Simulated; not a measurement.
# O2Pd2, r2SCAN50: a self-consistent calculation at fixed positions

Program: an electronic-structure code (development build), plane waves with its own PAW datasets. The cell is strained, with displaced atoms. It was generated, and needn't be a real material.

## Input

Lengths are in Å, energies in eV and positions fractional. Keys for the starting density, mixing and convergence are left out.

```yaml
crystal:
  lattice:
    - [3.001654, -0.099273, 0.062437]
    - [-0.099273, 3.126965, -0.033122]
    - [0.109782, -0.058238, 5.370096]
  atoms:
    - { symbol: O, position: [0.994047, 0.000388, 0.261927], spin: 0.0 }
    - { symbol: O, position: [0.969115, 0.999797, 0.743057], spin: 0.0 }
    - { symbol: Pd, position: [0.515382, 0.99458, 0.991703], spin: 1.0 }
    - { symbol: Pd, position: [0.018252, 0.512487, 0.493271], spin: 1.0 }
kpoints:
  mp_grid: { grid: [4, 4, 2], shift: [0, 0, 0] }
magnetization:
  spin_polarized: true
scf:
  occupations: { method: fermi_dirac }
hamiltonian:
  pseudopotentials: { kind: paw }
  xc: r2scan50
basis:
  ecutwfc: 500
```

## Result

The hybrid ran on the mesh above. Its free energy and density were then corrected to a 6×6×4 mesh, by adding the change that an r2SCAN run showed between the two meshes.

- Free energy: -15099.9539 eV per cell, -3774.9885 eV per atom (its zero depends on the PAW datasets)
- Valence electrons: 48
- k-points at the start of the run: 20
- Spin: collinear, with every site's spin moment under 0.01 μB

Electrons near each atom are the smooth valence density's integral over a sphere (radii in Å: O 0.95, Pd 1.40). The spheres may overlap, only waves up to 11 Å⁻¹ are summed, and the values aren't ionic charges.

| Atom | Electrons |
|---|---|
| O 1 | 5.77 |
| O 2 | 5.81 |
| Pd 3 | 17.55 |
| Pd 4 | 17.53 |

Long-wave Fourier components of the smooth valence density, as the integral over the cell of the density times exp(-iG·r), in electrons:

| h k l | d, Å | Re | Im |
|---|---|---|---|
| 0 0 1 | 5.366 | -0.67 | 0.15 |
| 0 1 0 | 3.122 | 8.97 | 1.34 |
| 1 0 0 | 2.995 | 8.57 | 0.86 |
| 0 1 -1 | 2.721 | 20.8 | -1.49 |
| 0 0 2 | 2.683 | 12.9 | 2.27 |
| 0 1 1 | 2.676 | 20.4 | 0.51 |
| 1 0 1 | 2.661 | -21.9 | 1.10 |
| 1 0 -1 | 2.572 | -19.8 | 3.06 |
| 1 -1 0 | 2.234 | -10.3 | 2.24 |
| 1 -1 1 | 2.095 | -0.84 | 0.58 |
| 1 1 0 | 2.095 | -9.26 | 2.74 |
| 0 1 -2 | 2.054 | -6.29 | 0.54 |
| 1 0 2 | 2.040 | -6.24 | -0.79 |
| 1 -1 -1 | 2.031 | 0.19 | 0.79 |

This state isn't known to be the ground state.
